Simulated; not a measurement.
# B2W2Y2, r2SCAN: a self-consistent calculation at fixed positions

Program: an electronic-structure code (development build), plane waves with its own PAW datasets. The cell is a known structure type with other elements put in, at an estimated volume. It was generated, and needn't be a real material.

## Input

Lengths are in Å, energies in eV and positions fractional. Keys for the starting density, mixing and convergence are left out.

```yaml
crystal:
  lattice:
    - [0.0, 3.7754, 0.0]
    - [3.7754, 0.0, 0.0]
    - [1.8877, 1.8877, -7.113491]
  atoms:
    - { symbol: B, position: [0.136, 0.136, 0.728] }
    - { symbol: B, position: [0.864, 0.864, 0.272] }
    - { symbol: W, position: [0.5, 0.0, 0.0] }
    - { symbol: W, position: [0.0, 0.5, 0.0] }
    - { symbol: "Y", position: [0.333, 0.333, 0.334] }
    - { symbol: "Y", position: [0.667, 0.667, 0.666] }
kpoints:
  mp_grid: { grid: [5, 5, 3], shift: [0.0, 0.0, 0.5] }
magnetization:
  spin_polarized: false
scf:
  occupations: { method: fermi_dirac, width: 0.0268 }
  lower_state_search: "off"
hamiltonian:
  pseudopotentials: { kind: paw }
  xc: r2scan
basis:
  ecutwfc: 500
```

## Result

- Free energy: -28826.5651 eV per cell, -4804.4275 eV per atom (its zero depends on the PAW datasets)
- Energy extrapolated to zero smearing: -28826.5606 eV per cell
- Valence electrons: 56
- k-points at the start of the run: 24
- Spin: not polarised

Electrons near each atom are the smooth valence density's integral over a sphere (radii in Å: B 1.15, W 1.40, Y 1.40). The spheres may overlap, only waves up to 11 Å⁻¹ are summed, and the values aren't ionic charges.

| Atom | Electrons |
|---|---|
| B 1 | 2.58 |
| B 2 | 2.58 |
| W 3 | 12.58 |
| W 4 | 12.58 |
| Y 5 | 9.02 |
| Y 6 | 9.02 |

Long-wave Fourier components of the smooth valence density, as its integral over the cell times exp(-iG·r), in electrons:

| h k l | d, Å | Re | Im |
|---|---|---|---|
| 0 0 1 | 7.114 | 14.5 | 0.00 |
| 0 1 0 | 3.649 | -4.12 | 0.00 |
| 0 1 1 | 3.649 | -4.12 | 0.00 |
| 1 0 0 | 3.649 | -4.12 | 0.00 |
| 1 0 1 | 3.649 | -4.12 | 0.00 |
| 0 0 2 | 3.557 | 7.65 | 0.00 |
| 0 1 2 | 2.954 | 7.94 | 0.00 |
| 0 1 -1 | 2.954 | 7.94 | 0.00 |
| 1 0 2 | 2.954 | 7.94 | 0.00 |
| 1 0 -1 | 2.954 | 7.94 | 0.00 |
| 1 1 1 | 2.670 | -1.24 | 0.00 |
| 1 -1 0 | 2.670 | -1.23 | 0.00 |
| 1 1 0 | 2.499 | -16.1 | 0.00 |
| 1 1 2 | 2.499 | -16.1 | 0.00 |

This state isn't known to be the ground state.
